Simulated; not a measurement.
# F6KTl2Mo, r2SCAN: a self-consistent calculation at fixed positions

Program: an electronic-structure code (development build), plane waves with its own PAW datasets. The cell is strained, with displaced atoms. It was generated, and needn't be a real material.

## Input

Lengths are in Å, energies in eV and positions fractional. Keys for the starting density, mixing and convergence are left out.

```yaml
crystal:
  lattice:
    - [0.063976, 4.399364, 4.415649]
    - [4.480507, -0.043276, 4.522901]
    - [4.542391, 4.568499, -0.105159]
  atoms:
    - { symbol: F, position: [0.783712, 0.222463, 0.254266] }
    - { symbol: F, position: [0.254384, 0.784663, 0.213313] }
    - { symbol: F, position: [0.236089, 0.753887, 0.798114] }
    - { symbol: F, position: [0.767428, 0.249484, 0.770187] }
    - { symbol: F, position: [0.241375, 0.236653, 0.742737] }
    - { symbol: F, position: [0.793876, 0.757343, 0.217805] }
    - { symbol: K, position: [0.500305, 0.484412, 0.470677] }
    - { symbol: Tl, position: [0.222438, 0.2044, 0.283389] }
    - { symbol: Tl, position: [0.794396, 0.731595, 0.73295] }
    - { symbol: Mo, position: [0.007908, 0.960327, 0.050863] }
kpoints:
  mp_grid: { grid: [4, 4, 4], shift: [0.5, 0.5, 0.5] }
magnetization:
  spin_polarized: false
scf:
  occupations: { method: methfessel_paxton, width: 0.02 }
  lower_state_search: "off"
hamiltonian:
  pseudopotentials: { kind: paw }
  xc: r2scan
basis:
  ecutwfc: 500
```

## Result

- Free energy: -34288.7833 eV per cell, -3428.8783 eV per atom (its zero depends on the PAW datasets)
- Energy extrapolated to zero smearing: -34288.7831 eV per cell
- Valence electrons: 91
- k-points at the start of the run: 32
- Spin: not polarised

Electrons near each atom are the smooth valence density's integral over a sphere (radii in Å: F 0.96, K 1.40, Tl 1.40, Mo 1.40). The spheres may overlap, only waves up to 11 Å⁻¹ are summed, and the values aren't ionic charges.

| Atom | Electrons |
|---|---|
| F 1 | 6.75 |
| F 2 | 6.81 |
| F 3 | 6.71 |
| F 4 | 6.67 |
| F 5 | 6.69 |
| F 6 | 6.76 |
| K 7 | 8.07 |
| Tl 8 | 11.08 |
| Tl 9 | 11.08 |
| Mo 10 | 12.91 |

Long-wave Fourier components of the smooth valence density, as its integral over the cell times exp(-iG·r), in electrons:

| h k l | d, Å | Re | Im |
|---|---|---|---|
| 0 0 1 | 5.327 | 5.32 | -4.42 |
| 0 1 0 | 5.230 | 8.78 | 2.11 |
| 1 1 1 | 5.165 | 5.50 | -3.81 |
| 1 0 0 | 5.067 | 12.8 | -1.12 |
| 1 1 0 | 4.518 | 11.9 | -0.87 |
| 1 0 1 | 4.500 | 10.2 | -3.04 |
| 0 1 1 | 4.478 | 10.9 | 0.54 |
| 0 1 -1 | 3.266 | 15.4 | 13.3 |
| 1 1 2 | 3.220 | 16.7 | 5.70 |
| 1 2 1 | 3.183 | 15.5 | 4.86 |
| 1 0 -1 | 3.178 | 16.1 | 1.21 |
| 1 -1 0 | 3.131 | 15.8 | -6.84 |
| 2 1 1 | 3.116 | 15.8 | 1.20 |
| 1 0 2 | 2.771 | -0.79 | -7.08 |

This state isn't known to be the ground state.
